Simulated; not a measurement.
# Au2Gd2Sb2, PBE: a self-consistent calculation at fixed positions

Program: an electronic-structure code (development build), plane waves with its own PAW datasets. The cell is a known structure type with other elements put in, at an estimated volume. It was generated, and needn't be a real material.

## Input

Lengths are in Å, energies in eV and positions fractional. Keys for the starting density, mixing and convergence are left out.

```yaml
crystal:
  lattice:
    - [2.31214121, 4.0047418, 0.0]
    - [-2.31214121, 4.0047418, 0.0]
    - [0.0, 0.0, 7.81991488]
  atoms:
    - { symbol: Au, position: [0.3333, 0.3334, 0.25] }
    - { symbol: Au, position: [0.6666, 0.6667, 0.75] }
    - { symbol: Gd, position: [0.0, 0.0, 0.0], spin: 7.0 }
    - { symbol: Gd, position: [0.0, 0.0, 0.5], spin: 7.0 }
    - { symbol: Sb, position: [0.3333, 0.3334, 0.75] }
    - { symbol: Sb, position: [0.6666, 0.6667, 0.25] }
kpoints:
  mp_grid: { grid: [5, 5, 3], shift: [0.0, 0.0, 0.0] }
magnetization:
  spin_polarized: true
scf:
  occupations: { method: gaussian, width: 0.0259 }
hamiltonian:
  pseudopotentials: { kind: paw }
  xc: pbe
basis:
  ecutwfc: 420
```

## Result

- Free energy: -57936.7078 eV per cell, -9656.1180 eV per atom (its zero depends on the PAW datasets)
- Energy extrapolated to zero smearing: -57936.7068 eV per cell
- Valence electrons: 104
- k-points at the start of the run: 18
- Spin: collinear
- Total spin moment of the cell: about 14.4 μB

Electrons near each atom are the smooth valence density's integral over a sphere (radii in Å: Au 1.40, Gd 1.40, Sb 1.40). The spheres may overlap, only waves up to 11 Å⁻¹ are summed, and the values aren't ionic charges. The spin moments are the program's own, from other spheres that don't overlap.

| Atom | Electrons | Spin moment, μB |
|---|---|---|
| Au 1 | 18.01 | 0.00 |
| Au 2 | 18.01 | 0.00 |
| Gd 3 | 15.67 | 7.01 |
| Gd 4 | 15.67 | 7.01 |
| Sb 5 | 13.31 | -0.02 |
| Sb 6 | 13.31 | -0.02 |

Long-wave Fourier components of the smooth valence density, as the integral over the cell of the density times exp(-iG·r), in electrons:

| h k l | d, Å | Re | Im |
|---|---|---|---|
| 0 1 0 | 4.005 | 0.27 | 0.01 |
| 1 0 0 | 4.005 | 0.27 | -0.01 |
| 1 1 0 | 4.005 | 0.28 | 0.00 |
| 0 0 2 | 3.910 | -24.4 | 0.00 |
| 0 1 1 | 3.564 | -5.64 | 0.00 |
| 0 1 -1 | 3.564 | 5.64 | 0.00 |
| 1 0 1 | 3.564 | -5.64 | 0.00 |
| 1 0 -1 | 3.564 | 5.64 | 0.00 |
| 1 1 1 | 3.564 | 5.64 | 0.00 |
| 1 1 -1 | 3.564 | -5.64 | 0.00 |
| 0 1 2 | 2.798 | 38.7 | -0.01 |
| 0 1 -2 | 2.798 | 38.7 | -0.01 |
| 1 0 2 | 2.798 | 38.7 | 0.01 |
| 1 0 -2 | 2.798 | 38.7 | 0.01 |

This state isn't known to be the ground state.
